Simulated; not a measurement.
# NaRhRb2F6, r2SCAN: a self-consistent calculation at fixed positions

Program: an electronic-structure code (development build), plane waves with its own PAW datasets. The cell matches entry 1539956 of the Crystallography Open Database, at 0.992 times its volume per atom.

## Input

Lengths are in Å, energies in eV and positions fractional. Keys for the starting density, mixing and convergence are left out.

```yaml
crystal:
  lattice:
    - [0.0, 4.235072, 4.235072]
    - [4.235072, 0.0, 4.235072]
    - [4.235072, 4.235072, 0.0]
  atoms:
    - { symbol: Na, position: [0.5, 0.5, 0.5] }
    - { symbol: Rh, position: [0.0, 0.0, 0.0] }
    - { symbol: Rb, position: [0.25, 0.25, 0.25] }
    - { symbol: Rb, position: [0.75, 0.75, 0.75] }
    - { symbol: F, position: [0.766, 0.234, 0.234] }
    - { symbol: F, position: [0.234, 0.766, 0.234] }
    - { symbol: F, position: [0.234, 0.766, 0.766] }
    - { symbol: F, position: [0.766, 0.234, 0.766] }
    - { symbol: F, position: [0.234, 0.234, 0.766] }
    - { symbol: F, position: [0.766, 0.766, 0.234] }
kpoints:
  mp_grid: { grid: [4, 4, 4], shift: [0.0, 0.0, 0.0] }
magnetization:
  spin_polarized: false
scf:
  occupations: { method: fermi_dirac }
  lower_state_search: "off"
hamiltonian:
  pseudopotentials: { kind: paw }
  xc: r2scan
basis:
  ecutwfc: 500
```

## Result

- Free energy: -19327.5942 eV per cell, -1932.7594 eV per atom (its zero depends on the PAW datasets)
- Energy extrapolated to zero smearing: -19327.5942 eV per cell
- Valence electrons: 86
- k-points at the start of the run: 8
- Spin: not polarised

Electrons near each atom are the smooth valence density's integral over a sphere (radii in Å: Na 1.40, Rh 1.40, Rb 1.40, F 0.96). The spheres may overlap, only waves up to 11 Å⁻¹ are summed, and the values aren't ionic charges.

| Atom | Electrons |
|---|---|
| Na 1 | 8.44 |
| Rh 2 | 16.63 |
| Rb 3 | 7.46 |
| Rb 4 | 7.46 |
| F 5 | 6.74 |
| F 6 | 6.74 |
| F 7 | 6.74 |
| F 8 | 6.74 |
| F 9 | 6.74 |
| F 10 | 6.74 |

Long-wave Fourier components of the smooth valence density, as its integral over the cell times exp(-iG·r), in electrons:

| h k l | d, Å | Re | Im |
|---|---|---|---|
| 0 0 1 | 4.890 | 9.95 | 0.00 |
| 0 1 0 | 4.890 | 9.95 | 0.00 |
| 1 0 0 | 4.890 | 9.95 | 0.00 |
| 1 1 1 | 4.890 | 9.95 | 0.00 |
| 0 1 1 | 4.235 | 21.6 | 0.00 |
| 1 0 1 | 4.235 | 21.6 | 0.00 |
| 1 1 0 | 4.235 | 21.6 | 0.00 |
| 0 1 -1 | 2.995 | 14.9 | 0.00 |
| 1 0 -1 | 2.995 | 14.9 | 0.00 |
| 1 1 2 | 2.995 | 14.9 | 0.00 |
| 1 2 1 | 2.995 | 14.9 | 0.00 |
| 1 -1 0 | 2.995 | 14.9 | 0.00 |
| 2 1 1 | 2.995 | 14.9 | 0.00 |
| 0 1 2 | 2.554 | 1.93 | 0.00 |

This state isn't known to be the ground state.
